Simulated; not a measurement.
# N2Ag2O2C, PBE: a self-consistent calculation at fixed positions

Program: an electronic-structure code (development build), plane waves with its own PAW datasets. The cell is a crystal's, with a point defect. It was generated, and needn't be a real material.

## Input

Lengths are in Å, energies in eV and positions fractional. Keys for the starting density, mixing and convergence are left out.

```yaml
crystal:
  lattice:
    - [5.233303, -0.01978, -0.075523]
    - [-0.023029, 6.269783, 0.066345]
    - [-0.047138, 0.035567, 3.419865]
  atoms:
    - { symbol: "N", position: [0.783937, 0.25094, 0.22175] }
    - { symbol: "N", position: [0.212874, 0.749197, 0.779177] }
    - { symbol: Ag, position: [0.995007, 0.000684, 0.005235] }
    - { symbol: Ag, position: [0.001127, 0.502004, 0.987304] }
    - { symbol: O, position: [0.379789, 0.248198, 0.437295] }
    - { symbol: O, position: [0.627232, 0.750599, 0.553546] }
    - { symbol: C, position: [0.57595, 0.249936, 0.321628] }
kpoints:
  mp_grid: { grid: [4, 3, 5], shift: [0.0, 0.5, 0.5] }
magnetization:
  spin_polarized: false
scf:
  occupations: { method: fermi_dirac }
hamiltonian:
  pseudopotentials: { kind: paw }
  xc: pbe
total_charge: -2
basis:
  ecutwfc: 420
```

## Result

- Free energy: -17312.1777 eV per cell, -2473.1682 eV per atom (its zero depends on the PAW datasets)
- Energy extrapolated to zero smearing: -17312.1382 eV per cell
- Valence electrons: 66
- k-points at the start of the run: 31
- Spin: not polarised

Electrons near each atom are the smooth valence density's integral over a sphere (radii in Å: N 1.02, Ag 1.40, O 0.95, C 1.06). The spheres may overlap, only waves up to 11 Å⁻¹ are summed, and the values aren't ionic charges.

| Atom | Electrons |
|---|---|
| N 1 | 5.64 |
| N 2 | 4.56 |
| Ag 3 | 18.24 |
| Ag 4 | 18.31 |
| O 5 | 6.20 |
| O 6 | 5.36 |
| C 7 | 6.31 |

Long-wave Fourier components of the smooth valence density, as its integral over the cell times exp(-iG·r), in electrons:

| h k l | d, Å | Re | Im |
|---|---|---|---|
| 0 1 0 | 6.269 | 0.04 | -2.86 |
| 1 0 0 | 5.232 | 24.1 | 2.09 |
| 1 -1 0 | 4.031 | -2.06 | -2.04 |
| 1 1 0 | 4.003 | 1.92 | 3.12 |
| 0 0 1 | 3.418 | 18.7 | -1.83 |
| 0 2 0 | 3.134 | 7.70 | -0.49 |
| 0 1 1 | 3.028 | -11.9 | -0.53 |
| 0 1 -1 | 2.975 | 11.6 | 2.31 |
| 1 0 -1 | 2.899 | 26.4 | -2.84 |
| 1 0 1 | 2.825 | 35.7 | 2.17 |
| 1 -2 0 | 2.697 | 29.6 | -0.54 |
| 1 2 0 | 2.680 | 29.2 | -1.22 |
| 1 -1 -1 | 2.653 | -3.61 | 1.64 |
| 2 0 0 | 2.616 | 18.2 | -1.17 |

This state isn't known to be the ground state.
